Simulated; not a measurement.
# Ba4I4F4, PBE: a self-consistent calculation at fixed positions

Program: an electronic-structure code (development build), plane waves with its own PAW datasets. The cell is strained, with displaced atoms. It was generated, and needn't be a real material.

## Input

Lengths are in Å, energies in eV and positions fractional. Keys for the starting density, mixing and convergence are left out.

```yaml
crystal:
  lattice:
    - [9.321196, 0.003905, -0.094273]
    - [0.001952, 4.784627, -0.019911]
    - [-0.08064, -0.034064, 7.912034]
  atoms:
    - { symbol: Ba, position: [0.126963, 0.26956, 0.164134] }
    - { symbol: Ba, position: [0.61257, 0.233638, 0.171696] }
    - { symbol: Ba, position: [0.369494, 0.740584, 0.829607] }
    - { symbol: Ba, position: [0.885348, 0.744881, 0.835501] }
    - { symbol: I, position: [0.122956, 0.264154, 0.660549] }
    - { symbol: I, position: [0.62153, 0.255981, 0.650769] }
    - { symbol: I, position: [0.36333, 0.73152, 0.342925] }
    - { symbol: I, position: [0.867819, 0.765689, 0.355097] }
    - { symbol: F, position: [0.363209, 0.229176, 0.999052] }
    - { symbol: F, position: [0.877849, 0.245468, 0.001281] }
    - { symbol: F, position: [0.13129, 0.759839, 0.993263] }
    - { symbol: F, position: [0.619927, 0.738265, 0.000186] }
kpoints:
  mp_grid: { grid: [2, 4, 3], shift: [0.0, 0.5, 0.0] }
magnetization:
  spin_polarized: false
scf:
  occupations: { method: fermi_dirac }
  lower_state_search: "off"
hamiltonian:
  pseudopotentials: { kind: paw }
  xc: pbe
basis:
  ecutwfc: 420
```

## Result

- Free energy: -57106.6919 eV per cell, -4758.8910 eV per atom (its zero depends on the PAW datasets)
- Energy extrapolated to zero smearing: -57106.6919 eV per cell
- Valence electrons: 136
- k-points at the start of the run: 12
- Spin: not polarised

Electrons near each atom are the smooth valence density's integral over a sphere (radii in Å: Ba 1.40, I 1.40, F 0.96). The spheres may overlap, only waves up to 11 Å⁻¹ are summed, and the values aren't ionic charges.

| Atom | Electrons |
|---|---|
| Ba 1 | 7.34 |
| Ba 2 | 7.31 |
| Ba 3 | 7.34 |
| Ba 4 | 7.32 |
| I 5 | 15.16 |
| I 6 | 15.14 |
| I 7 | 15.16 |
| I 8 | 15.14 |
| F 9 | 6.70 |
| F 10 | 6.69 |
| F 11 | 6.70 |
| F 12 | 6.68 |

Long-wave Fourier components of the smooth valence density, as the integral over the cell of the density times exp(-iG·r), in electrons:

| h k l | d, Å | Re | Im |
|---|---|---|---|
| 1 0 0 | 9.320 | 0.42 | -2.35 |
| 0 0 1 | 7.911 | 7.79 | 0.79 |
| 1 0 -1 | 6.092 | 0.08 | -3.74 |
| 1 0 1 | 5.971 | 0.55 | -0.88 |
| 0 1 0 | 4.785 | -1.71 | 0.00 |
| 2 0 0 | 4.660 | -1.93 | -0.21 |
| 1 1 0 | 4.258 | 0.90 | 2.75 |
| 1 -1 0 | 4.255 | 0.60 | 2.08 |
| 0 1 -1 | 4.109 | -21.3 | 0.96 |
| 0 1 1 | 4.079 | 24.3 | -1.90 |
| 2 0 -1 | 4.051 | -22.4 | -3.30 |
| 2 0 1 | 3.980 | 24.1 | 2.27 |
| 0 0 2 | 3.955 | -3.03 | 1.01 |
| 1 1 -1 | 3.776 | -2.90 | -2.41 |

This state isn't known to be the ground state.
